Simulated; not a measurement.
# B4Zr3La, a composed functional: a self-consistent calculation at fixed positions

Program: an electronic-structure code (development build), plane waves with its own PAW datasets. The cell is a crystal's, with a point defect. It was generated, and needn't be a real material.

## Input

Lengths are in Å, energies in eV and positions fractional. Keys for the starting density, mixing and convergence are left out.

```yaml
crystal:
  lattice:
    - [6.557421, 0.007684, 0.00688]
    - [0.004166, 3.5535, 0.001619]
    - [0.005224, 0.002267, 4.978535]
  atoms:
    - { symbol: B, position: [0.002385, 0.255808, 0.626446] }
    - { symbol: B, position: [0.48762, 0.760101, 0.138167] }
    - { symbol: B, position: [0.499695, 0.249106, 0.875302] }
    - { symbol: B, position: [0.00692, 0.750108, 0.394996] }
    - { symbol: Zr, position: [0.196261, 0.219511, 0.12089] }
    - { symbol: Zr, position: [0.317055, 0.740468, 0.665307] }
    - { symbol: Zr, position: [0.663057, 0.223891, 0.387983] }
    - { symbol: La, position: [0.82319, 0.782589, 0.859748] }
kpoints:
  mp_grid: { grid: [3, 5, 4], shift: [0.5, 0.0, 0.0] }
magnetization:
  spin_polarized: false
scf:
  occupations: { method: fermi_dirac }
  lower_state_search: "off"
hamiltonian:
  pseudopotentials: { kind: paw }
  xc: { exchange: rpbe, correlation: lda }
basis:
  ecutwfc: 420
```

## Result

- Free energy: -19673.2137 eV per cell, -2459.1517 eV per atom (its zero depends on the PAW datasets)
- Energy extrapolated to zero smearing: -19673.1344 eV per cell
- Valence electrons: 59
- k-points at the start of the run: 31
- Spin: not polarised

Electrons near each atom are the smooth valence density's integral over a sphere (radii in Å: B 1.15, Zr 1.40, La 1.40). The spheres may overlap, only waves up to 11 Å⁻¹ are summed, and the values aren't ionic charges.

| Atom | Electrons |
|---|---|
| B 1 | 2.88 |
| B 2 | 2.82 |
| B 3 | 2.91 |
| B 4 | 2.79 |
| Zr 5 | 10.22 |
| Zr 6 | 10.27 |
| Zr 7 | 10.19 |
| La 8 | 8.71 |

Long-wave Fourier components of the smooth valence density, as its integral over the cell times exp(-iG·r), in electrons:

| h k l | d, Å | Re | Im |
|---|---|---|---|
| 1 0 0 | 6.557 | -2.19 | -2.73 |
| 0 0 1 | 4.979 | -0.53 | 1.62 |
| 1 0 1 | 3.969 | 3.65 | -2.90 |
| 1 0 -1 | 3.961 | 1.62 | -3.94 |
| 0 1 0 | 3.554 | 3.26 | -1.61 |
| 2 0 0 | 3.279 | -8.93 | -1.16 |
| 1 1 0 | 3.127 | 1.70 | 1.46 |
| 1 -1 0 | 3.121 | -1.24 | 0.25 |
| 0 1 1 | 2.894 | -10.3 | -1.61 |
| 0 1 -1 | 2.891 | 12.0 | 0.74 |
| 2 0 1 | 2.741 | -11.8 | 0.97 |
| 2 0 -1 | 2.736 | 10.0 | 1.24 |
| 1 1 1 | 2.650 | -10.0 | 0.44 |
| 1 1 -1 | 2.646 | -10.5 | -4.91 |

This state isn't known to be the ground state.
